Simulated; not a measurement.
# Rb2NaCrF6, PBE: a self-consistent calculation at fixed positions

Program: an electronic-structure code (development build), plane waves with its own PAW datasets. The cell matches entry 1532266 of the Crystallography Open Database, at 0.990 times its volume per atom.

## Input

Lengths are in Å, energies in eV and positions fractional. Keys for the starting density, mixing and convergence are left out.

```yaml
crystal:
  lattice:
    - [0.0, 4.195484, 4.195484]
    - [4.195484, 0.0, 4.195484]
    - [4.195484, 4.195484, 0.0]
  atoms:
    - { symbol: Rb, position: [0.25, 0.25, 0.25] }
    - { symbol: Rb, position: [0.75, 0.75, 0.75] }
    - { symbol: Na, position: [0.5, 0.5, 0.5] }
    - { symbol: Cr, position: [0.0, 0.0, 0.0] }
    - { symbol: F, position: [0.77, 0.23, 0.23] }
    - { symbol: F, position: [0.23, 0.77, 0.23] }
    - { symbol: F, position: [0.23, 0.77, 0.77] }
    - { symbol: F, position: [0.77, 0.23, 0.77] }
    - { symbol: F, position: [0.23, 0.23, 0.77] }
    - { symbol: F, position: [0.77, 0.77, 0.23] }
kpoints:
  mp_grid: { grid: [4, 4, 4], shift: [0.0, 0.0, 0.0] }
magnetization:
  spin_polarized: false
scf:
  occupations: { method: fermi_dirac }
  lower_state_search: "off"
hamiltonian:
  pseudopotentials: { kind: paw }
  xc: pbe
basis:
  ecutwfc: 420
```

## Result

- Free energy: -16258.7337 eV per cell, -1625.8734 eV per atom (its zero depends on the PAW datasets)
- Energy extrapolated to zero smearing: -16258.5290 eV per cell
- Valence electrons: 83
- k-points at the start of the run: 8
- Spin: not polarised

Electrons near each atom are the smooth valence density's integral over a sphere (radii in Å: Rb 1.40, Na 1.40, Cr 1.40, F 0.96). The spheres may overlap, only waves up to 11 Å⁻¹ are summed, and the values aren't ionic charges.

| Atom | Electrons |
|---|---|
| Rb 1 | 7.47 |
| Rb 2 | 7.47 |
| Na 3 | 8.47 |
| Cr 4 | 14.22 |
| F 5 | 6.72 |
| F 6 | 6.72 |
| F 7 | 6.72 |
| F 8 | 6.72 |
| F 9 | 6.72 |
| F 10 | 6.72 |

Long-wave Fourier components of the smooth valence density, as its integral over the cell times exp(-iG·r), in electrons:

| h k l | d, Å | Re | Im |
|---|---|---|---|
| 0 0 1 | 4.845 | 8.65 | 0.00 |
| 0 1 0 | 4.845 | 8.65 | 0.00 |
| 1 0 0 | 4.845 | 8.65 | 0.00 |
| 1 1 1 | 4.845 | 8.65 | 0.00 |
| 0 1 1 | 4.196 | 19.7 | 0.00 |
| 1 0 1 | 4.196 | 19.7 | 0.00 |
| 1 1 0 | 4.196 | 19.7 | 0.00 |
| 0 1 -1 | 2.967 | 13.8 | 0.00 |
| 1 0 -1 | 2.967 | 13.8 | 0.00 |
| 1 1 2 | 2.967 | 13.8 | 0.00 |
| 1 2 1 | 2.967 | 13.8 | 0.00 |
| 1 -1 0 | 2.967 | 13.8 | 0.00 |
| 2 1 1 | 2.967 | 13.8 | 0.00 |
| 0 1 2 | 2.530 | 0.87 | 0.00 |

This state isn't known to be the ground state.
